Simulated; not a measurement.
# O6Ba2YRu, r2SCAN: a self-consistent calculation at fixed positions

Program: an electronic-structure code (development build), plane waves with its own PAW datasets. The cell matches entry 1529601 of the Crystallography Open Database, at 1.011 times its volume per atom.

## Input

Lengths are in Å, energies in eV and positions fractional. Keys for the starting density, mixing and convergence are left out.

```yaml
crystal:
  lattice:
    - [0.0, 4.18485355, 4.18485355]
    - [4.18485355, 0.0, 4.18485355]
    - [4.18485355, 4.18485355, 0.0]
  atoms:
    - { symbol: O, position: [0.7343, 0.2657, 0.2657] }
    - { symbol: O, position: [0.2657, 0.7343, 0.2657] }
    - { symbol: O, position: [0.2657, 0.7343, 0.7343] }
    - { symbol: O, position: [0.7343, 0.2657, 0.7343] }
    - { symbol: O, position: [0.2657, 0.2657, 0.7343] }
    - { symbol: O, position: [0.7343, 0.7343, 0.2657] }
    - { symbol: Ba, position: [0.25, 0.25, 0.25] }
    - { symbol: Ba, position: [0.75, 0.75, 0.75] }
    - { symbol: "Y", position: [0.0, 0.0, 0.0] }
    - { symbol: Ru, position: [0.5, 0.5, 0.5] }
kpoints:
  mp_grid: { grid: [4, 4, 4], shift: [0.0, 0.0, 0.0] }
magnetization:
  spin_polarized: false
scf:
  occupations: { method: fermi_dirac }
  lower_state_search: "off"
hamiltonian:
  pseudopotentials: { kind: paw }
  xc: r2scan
basis:
  ecutwfc: 500
```

## Result

- Free energy: -25101.9622 eV per cell, -2510.1962 eV per atom (its zero depends on the PAW datasets)
- Energy extrapolated to zero smearing: -25101.8381 eV per cell
- Valence electrons: 83
- k-points at the start of the run: 8
- Spin: not polarised

Electrons near each atom are the smooth valence density's integral over a sphere (radii in Å: O 0.95, Ba 1.40, Y 1.40, Ru 1.40). The spheres may overlap, only waves up to 11 Å⁻¹ are summed, and the values aren't ionic charges.

| Atom | Electrons |
|---|---|
| O 1 | 5.71 |
| O 2 | 5.71 |
| O 3 | 5.71 |
| O 4 | 5.71 |
| O 5 | 5.71 |
| O 6 | 5.71 |
| Ba 7 | 7.35 |
| Ba 8 | 7.35 |
| Y 9 | 9.17 |
| Ru 10 | 15.82 |

Long-wave Fourier components of the smooth valence density, as its integral over the cell times exp(-iG·r), in electrons:

| h k l | d, Å | Re | Im |
|---|---|---|---|
| 0 0 1 | 4.832 | -8.05 | 0.00 |
| 0 1 0 | 4.832 | -8.05 | 0.00 |
| 1 0 0 | 4.832 | -8.05 | 0.00 |
| 1 1 1 | 4.832 | -8.05 | 0.00 |
| 0 1 1 | 4.185 | 18.8 | 0.00 |
| 1 0 1 | 4.185 | 18.8 | 0.00 |
| 1 1 0 | 4.185 | 18.8 | 0.00 |
| 0 1 -1 | 2.959 | 12.4 | 0.00 |
| 1 0 -1 | 2.959 | 12.4 | 0.00 |
| 1 1 2 | 2.959 | 12.4 | 0.00 |
| 1 2 1 | 2.959 | 12.4 | 0.00 |
| 1 -1 0 | 2.959 | 12.4 | 0.00 |
| 2 1 1 | 2.959 | 12.4 | 0.00 |
| 0 1 2 | 2.524 | -2.89 | 0.00 |

This state isn't known to be the ground state.
